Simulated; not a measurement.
# Ir4Cm2, PBE: a self-consistent calculation at fixed positions

Program: an electronic-structure code (development build), plane waves with its own PAW datasets. The cell is disordered. It was generated, and needn't be a real material.

## Input

Lengths are in Å, energies in eV and positions fractional. Keys for the starting density, mixing and convergence are left out.

```yaml
crystal:
  lattice:
    - [4.308736, -0.005214, 1.435119]
    - [-0.08502, 4.544938, 0.962478]
    - [-3.724403, -0.135745, 4.376488]
  atoms:
    - { symbol: Ir, position: [0.261318, 0.298348, 0.623086] }
    - { symbol: Ir, position: [0.827305, 0.430066, 0.77344] }
    - { symbol: Ir, position: [0.814336, 0.554859, 0.20973] }
    - { symbol: Ir, position: [0.317469, 0.315106, 0.181474] }
    - { symbol: Cm, position: [0.337047, 0.815692, 0.45412] }
    - { symbol: Cm, position: [0.211259, 0.851792, 0.926673] }
kpoints:
  mp_grid: { grid: [4, 4, 4], shift: [0.0, 0.0, 0.0] }
magnetization:
  spin_polarized: false
scf:
  occupations: { method: fermi_dirac }
  lower_state_search: "off"
hamiltonian:
  pseudopotentials: { kind: paw }
  xc: pbe
basis:
  ecutwfc: 420
```

## Result

- Free energy: -80121.0481 eV per cell, -13353.5080 eV per atom (its zero depends on the PAW datasets)
- Energy extrapolated to zero smearing: -80120.6726 eV per cell
- Valence electrons: 104
- k-points at the start of the run: 36
- Spin: not polarised

Electrons near each atom are the smooth valence density's integral over a sphere (radii in Å: Ir 1.40, Cm 1.40). The spheres may overlap, only waves up to 11 Å⁻¹ are summed, and the values aren't ionic charges.

| Atom | Electrons |
|---|---|
| Ir 1 | 16.50 |
| Ir 2 | 16.27 |
| Ir 3 | 16.19 |
| Ir 4 | 16.42 |
| Cm 5 | 16.15 |
| Cm 6 | 16.05 |

Long-wave Fourier components of the smooth valence density, as its integral over the cell times exp(-iG·r), in electrons:

| h k l | d, Å | Re | Im |
|---|---|---|---|
| 0 0 1 | 5.247 | 0.53 | -0.43 |
| 0 1 0 | 4.568 | -20.5 | -3.10 |
| 1 0 0 | 4.186 | 1.27 | -24.4 |
| 1 0 -1 | 4.142 | 8.65 | -0.15 |
| 0 1 1 | 3.794 | 3.83 | 5.75 |
| 1 1 0 | 3.272 | -9.37 | -19.4 |
| 0 1 -1 | 3.178 | -6.94 | -1.48 |
| 1 -1 -1 | 3.115 | 1.32 | -3.52 |
| 1 1 -1 | 3.023 | -1.65 | -6.66 |
| 1 -1 0 | 2.929 | -4.48 | -19.4 |
| 1 0 1 | 2.789 | 7.35 | 11.9 |
| 1 0 -2 | 2.751 | -4.50 | -23.3 |
| 0 0 2 | 2.623 | -9.22 | -5.75 |
| 1 1 1 | 2.582 | 9.36 | 7.88 |

This state isn't known to be the ground state.
